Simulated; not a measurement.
# NaYbS2, r2SCAN: a self-consistent calculation at fixed positions

Program: an electronic-structure code (development build), plane waves with its own PAW datasets. The cell is a known structure type with other elements put in, at an estimated volume. It was generated, and needn't be a real material.

## Input

Lengths are in Å, energies in eV and positions fractional. Keys for the starting density, mixing and convergence are left out.

```yaml
crystal:
  lattice:
    - [1.964911, 3.403324, 0.0]
    - [-1.964911, 3.403324, 0.0]
    - [0.0, -2.26888, 6.70728]
  atoms:
    - { symbol: Na, position: [0.0, 0.0, 0.0] }
    - { symbol: Yb, position: [0.5, 0.5, 0.5] }
    - { symbol: S, position: [0.24238, 0.24238, 0.72714] }
    - { symbol: S, position: [0.75762, 0.75762, 0.27286] }
kpoints:
  mp_grid: { grid: [5, 5, 3], shift: [0.0, 0.0, 0.0] }
magnetization:
  spin_polarized: false
scf:
  occupations: { method: fermi_dirac }
  lower_state_search: "off"
hamiltonian:
  pseudopotentials: { kind: paw }
  xc: r2scan
basis:
  ecutwfc: 500
```

## Result

- Free energy: -17113.5482 eV per cell, -4278.3871 eV per atom (its zero depends on the PAW datasets)
- Energy extrapolated to zero smearing: -17113.4531 eV per cell
- Valence electrons: 45
- k-points at the start of the run: 24
- Spin: not polarised

Electrons near each atom are the smooth valence density's integral over a sphere (radii in Å: Na 1.40, Yb 1.40, S 1.32). The spheres may overlap, only waves up to 11 Å⁻¹ are summed, and the values aren't ionic charges.

| Atom | Electrons |
|---|---|
| Na 1 | 8.24 |
| Yb 2 | 21.97 |
| S 3 | 5.38 |
| S 4 | 5.38 |

Long-wave Fourier components of the smooth valence density, as the integral over the cell of the density times exp(-iG·r), in electrons:

| h k l | d, Å | Re | Im |
|---|---|---|---|
| 0 0 1 | 6.707 | -15.0 | 0.00 |
| 1 0 0 | 3.356 | -10.1 | 0.00 |
| 1 1 -1 | 3.356 | -10.1 | 0.00 |
| 0 1 0 | 3.356 | -10.1 | 0.00 |
| 0 0 2 | 3.354 | 18.2 | 0.00 |
| 1 0 -1 | 3.224 | 17.9 | 0.00 |
| 0 1 -1 | 3.224 | 17.9 | 0.00 |
| 1 1 0 | 3.224 | 17.9 | 0.00 |
| 1 0 1 | 2.819 | 26.9 | 0.00 |
| 1 1 -2 | 2.819 | 26.9 | 0.00 |
| 0 1 1 | 2.819 | 26.9 | 0.00 |
| 1 0 -2 | 2.599 | -7.68 | 0.00 |
| 0 1 -2 | 2.599 | -7.68 | 0.00 |
| 1 1 1 | 2.599 | -7.68 | 0.00 |

This state isn't known to be the ground state.
